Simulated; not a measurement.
# NNi3, r2SCAN0: a self-consistent calculation at fixed positions

Program: an electronic-structure code (development build), plane waves with its own PAW datasets. The cell is a known structure type with other elements put in, at an estimated volume. It was generated, and needn't be a real material.

## Input

Lengths are in Å, energies in eV and positions fractional. Keys for the starting density, mixing and convergence are left out.

```yaml
crystal:
  lattice:
    - [3.667846, 0.0, 0.0]
    - [0.0, 3.667846, 0.0]
    - [0.0, 0.0, 3.667846]
  atoms:
    - { symbol: "N", position: [0.0, 0.0, 0.0] }
    - { symbol: Ni, position: [0.5, 0.0, 0.0], spin: 2.0 }
    - { symbol: Ni, position: [0.0, 0.5, 0.0], spin: 2.0 }
    - { symbol: Ni, position: [0.0, 0.0, 0.5], spin: 2.0 }
kpoints:
  mp_grid: { grid: [5, 5, 5], shift: [0, 0, 0] }
magnetization:
  spin_polarized: true
scf:
  occupations: { method: fermi_dirac, width: 0.0364 }
hamiltonian:
  pseudopotentials: { kind: paw }
  xc: r2scan0
basis:
  ecutwfc: 500
```

## Result

- Free energy: -17911.4855 eV per cell, -4477.8714 eV per atom (its zero depends on the PAW datasets)
- Energy extrapolated to zero smearing: -17911.4855 eV per cell
- Valence electrons: 59
- k-points at the start of the run: 10
- Spin: collinear
- Total spin moment of the cell: about 3.0 μB

Electrons near each atom are the smooth valence density's integral over a sphere (radii in Å: N 1.02, Ni 1.38). The spheres may overlap, only waves up to 11 Å⁻¹ are summed, and the values aren't ionic charges. The spin moments are the program's own, from other spheres that don't overlap.

| Atom | Electrons | Spin moment, μB |
|---|---|---|
| N 1 | 5.43 | 0.12 |
| Ni 2 | 18.31 | 0.94 |
| Ni 3 | 18.31 | 0.94 |
| Ni 4 | 18.31 | 0.94 |

Long-wave Fourier components of the smooth valence density, as the integral over the cell of the density times exp(-iG·r), in electrons:

| h k l | d, Å | Re | Im |
|---|---|---|---|
| 0 0 1 | 3.668 | 18.5 | 0.00 |
| 0 1 0 | 3.668 | 18.5 | 0.00 |
| 1 0 0 | 3.668 | 18.5 | 0.00 |
| 0 1 1 | 2.594 | -9.67 | 0.00 |
| 0 1 -1 | 2.594 | -9.67 | 0.00 |
| 1 0 1 | 2.594 | -9.67 | 0.00 |
| 1 0 -1 | 2.594 | -9.67 | 0.00 |
| 1 1 0 | 2.594 | -9.67 | 0.00 |
| 1 -1 0 | 2.594 | -9.67 | 0.00 |
| 1 1 1 | 2.118 | -30.8 | 0.00 |
| 1 1 -1 | 2.118 | -30.8 | 0.00 |
| 1 -1 1 | 2.118 | -30.8 | 0.00 |
| 1 -1 -1 | 2.118 | -30.8 | 0.00 |
| 0 0 2 | 1.834 | 31.2 | 0.00 |

This state isn't known to be the ground state.
